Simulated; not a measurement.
# Se2H3Hg, a composed functional: a self-consistent calculation at fixed positions

Program: an electronic-structure code (development build), plane waves with its own PAW datasets. The cell is a crystal's, with a point defect. It was generated, and needn't be a real material.

## Input

Lengths are in Å, energies in eV and positions fractional. Keys for the starting density, mixing and convergence are left out.

```yaml
crystal:
  lattice:
    - [-3.252289, 6.480468, 3.25786]
    - [3.230183, 0.007505, 3.220745]
    - [3.237441, 3.232687, 0.000247]
  atoms:
    - { symbol: Se, position: [0.993616, 0.9855, 0.014408] }
    - { symbol: Se, position: [0.507371, 0.503177, 0.995711] }
    - { symbol: H, position: [0.119338, 0.363245, 0.247619] }
    - { symbol: H, position: [0.615694, 0.874772, 0.256765] }
    - { symbol: H, position: [0.373184, 0.140855, 0.725774] }
    - { symbol: Hg, position: [0.874768, 0.621459, 0.76271] }
kpoints:
  mp_grid: { grid: [3, 5, 5], shift: [0.0, 0.0, 0.0] }
magnetization:
  spin_polarized: false
scf:
  occupations: { method: fermi_dirac, width: 0.0921 }
  lower_state_search: "off"
hamiltonian:
  pseudopotentials: { kind: paw }
  xc: { exchange: { pbe: 0.62, rpbe: 0.38 }, correlation: pbe }
basis:
  ecutwfc: 420
```

## Result

- Free energy: -24802.7024 eV per cell, -4133.7837 eV per atom (its zero depends on the PAW datasets)
- Energy extrapolated to zero smearing: -24802.6685 eV per cell
- Valence electrons: 55
- k-points at the start of the run: 38
- Spin: not polarised

Electrons near each atom are the smooth valence density's integral over a sphere (radii in Å: Se 1.40, H 0.66, Hg 1.40). The spheres may overlap, only waves up to 11 Å⁻¹ are summed, and the values aren't ionic charges.

| Atom | Electrons |
|---|---|
| Se 1 | 14.68 |
| Se 2 | 14.50 |
| H 3 | 0.43 |
| H 4 | 0.41 |
| H 5 | 0.40 |
| Hg 6 | 18.47 |

Long-wave Fourier components of the smooth valence density, as its integral over the cell times exp(-iG·r), in electrons:

| h k l | d, Å | Re | Im |
|---|---|---|---|
| 1 0 0 | 7.502 | 12.2 | 13.5 |
| 0 1 1 | 3.900 | -10.6 | -9.51 |
| 1 0 1 | 3.896 | -9.02 | 10.5 |
| 0 1 0 | 3.885 | -10.2 | 11.0 |
| 2 0 0 | 3.751 | 24.4 | 13.7 |
| 1 1 1 | 3.734 | 23.5 | -13.8 |
| 0 0 1 | 3.733 | 25.4 | 13.0 |
| 1 -1 0 | 3.722 | 24.1 | -14.7 |
| 1 -1 -1 | 3.239 | 7.53 | -0.95 |
| 2 0 1 | 3.235 | 7.55 | -0.07 |
| 1 1 0 | 3.230 | 7.41 | 0.36 |
| 1 0 -1 | 2.973 | 9.14 | -5.36 |
| 2 1 1 | 2.971 | 7.88 | -6.99 |
| 2 -1 0 | 2.966 | 8.29 | -7.89 |

This state isn't known to be the ground state.
